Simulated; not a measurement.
# CaTiO3, HSE06: a self-consistent calculation at fixed positions

Program: an electronic-structure code (development build), plane waves with its own PAW datasets. The cell is strained, with displaced atoms. It was generated, and needn't be a real material.

## Input

Lengths are in Å, energies in eV and positions fractional. Keys for the starting density, mixing and convergence are left out.

```yaml
crystal:
  lattice:
    - [3.925365, 0.002814, -1.9e-05]
    - [0.002814, 3.917559, -0.033276]
    - [-1.9e-05, -0.033276, 3.916309]
  atoms:
    - { symbol: Ca, position: [0.978324, 0.017984, 0.025959] }
    - { symbol: Ti, position: [0.49513, 0.510269, 0.491094] }
    - { symbol: O, position: [0.99954, 0.520096, 0.506569] }
    - { symbol: O, position: [0.480649, 0.012436, 0.512932] }
    - { symbol: O, position: [0.509147, 0.495245, 0.001858] }
kpoints:
  mp_grid: { grid: [2, 2, 2], shift: [0, 0, 0] }
magnetization:
  spin_polarized: false
scf:
  occupations: { method: fermi_dirac }
hamiltonian:
  pseudopotentials: { kind: paw }
  xc: hse06
basis:
  ecutwfc: 420
```

## Result

The hybrid ran on the mesh above. Its free energy and density were then corrected to a 5×5×5 mesh, by adding the change that a PBE run showed between the two meshes.

- Free energy: -6026.6454 eV per cell, -1205.3291 eV per atom (its zero depends on the PAW datasets)
- Valence electrons: 40
- k-points at the start of the run: 8
- Spin: not polarised

Electrons near each atom are the smooth valence density's integral over a sphere (radii in Å: Ca 1.40, Ti 1.40, O 0.95). The spheres may overlap, only waves up to 11 Å⁻¹ are summed, and the values aren't ionic charges.

| Atom | Electrons |
|---|---|
| Ca 1 | 8.28 |
| Ti 2 | 11.90 |
| O 3 | 5.76 |
| O 4 | 5.76 |
| O 5 | 5.76 |

Long-wave Fourier components of the smooth valence density, as the integral over the cell of the density times exp(-iG·r), in electrons:

| h k l | d, Å | Re | Im |
|---|---|---|---|
| 1 0 0 | 3.925 | -6.93 | 0.35 |
| 0 1 0 | 3.917 | -6.91 | -0.13 |
| 0 0 1 | 3.916 | -6.97 | -1.01 |
| 0 1 -1 | 2.793 | 7.49 | -1.11 |
| 1 1 0 | 2.775 | 7.55 | 0.13 |
| 1 0 1 | 2.772 | 7.50 | 1.09 |
| 1 0 -1 | 2.772 | 7.19 | 2.25 |
| 1 -1 0 | 2.771 | 7.42 | 0.13 |
| 0 1 1 | 2.746 | 7.25 | -1.57 |
| 1 1 -1 | 2.277 | 9.44 | 1.38 |
| 1 -1 1 | 2.275 | 9.51 | -0.09 |
| 1 1 1 | 2.251 | 9.31 | -1.57 |
| 1 -1 -1 | 2.249 | 8.84 | 2.79 |
| 2 0 0 | 1.963 | 16.7 | 1.60 |

This state isn't known to be the ground state.
